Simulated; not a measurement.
# LuZn, a composed functional: a self-consistent calculation at fixed positions

Program: an electronic-structure code (development build), plane waves with its own PAW datasets. The cell matches entry 1523860 of the Crystallography Open Database, at 0.999 times its volume per atom.

## Input

Lengths are in Å, energies in eV and positions fractional. Keys for the starting density, mixing and convergence are left out.

```yaml
crystal:
  lattice:
    - [3.490309, 0.0, 0.0]
    - [0.0, 3.490309, 0.0]
    - [0.0, 0.0, 3.490309]
  atoms:
    - { symbol: Lu, position: [0.0, 0.0, 0.0] }
    - { symbol: Zn, position: [0.5, 0.5, 0.5] }
kpoints:
  mp_grid: { grid: [5, 5, 5], shift: [0.0, 0.0, 0.0] }
magnetization:
  spin_polarized: false
scf:
  occupations: { method: fermi_dirac, width: 0.1228 }
  lower_state_search: "off"
hamiltonian:
  pseudopotentials: { kind: paw }
  xc: { exchange: { slater: 0.62, rpw86: 0.38 }, correlation: pbesol }
basis:
  ecutwfc: 420
```

## Result

- Free energy: -17843.9707 eV per cell, -8921.9854 eV per atom (its zero depends on the PAW datasets)
- Energy extrapolated to zero smearing: -17843.9264 eV per cell
- Valence electrons: 37
- k-points at the start of the run: 10
- Spin: not polarised

Electrons near each atom are the smooth valence density's integral over a sphere (radii in Å: Lu 1.40, Zn 1.40). The spheres may overlap, only waves up to 11 Å⁻¹ are summed, and the values aren't ionic charges.

| Atom | Electrons |
|---|---|
| Lu 1 | 22.81 |
| Zn 2 | 11.27 |

Long-wave Fourier components of the smooth valence density, as its integral over the cell times exp(-iG·r), in electrons:

| h k l | d, Å | Re | Im |
|---|---|---|---|
| 0 0 1 | 3.490 | 9.43 | 0.00 |
| 0 1 0 | 3.490 | 9.43 | 0.00 |
| 1 0 0 | 3.490 | 9.43 | 0.00 |
| 0 1 1 | 2.468 | 22.5 | 0.00 |
| 0 1 -1 | 2.468 | 22.5 | 0.00 |
| 1 0 1 | 2.468 | 22.5 | 0.00 |
| 1 0 -1 | 2.468 | 22.5 | 0.00 |
| 1 1 0 | 2.468 | 22.5 | 0.00 |
| 1 -1 0 | 2.468 | 22.5 | 0.00 |
| 1 1 1 | 2.015 | 6.36 | 0.00 |
| 1 1 -1 | 2.015 | 6.36 | 0.00 |
| 1 -1 1 | 2.015 | 6.36 | 0.00 |
| 1 -1 -1 | 2.015 | 6.36 | 0.00 |
| 0 0 2 | 1.745 | 16.4 | 0.00 |

This state isn't known to be the ground state.
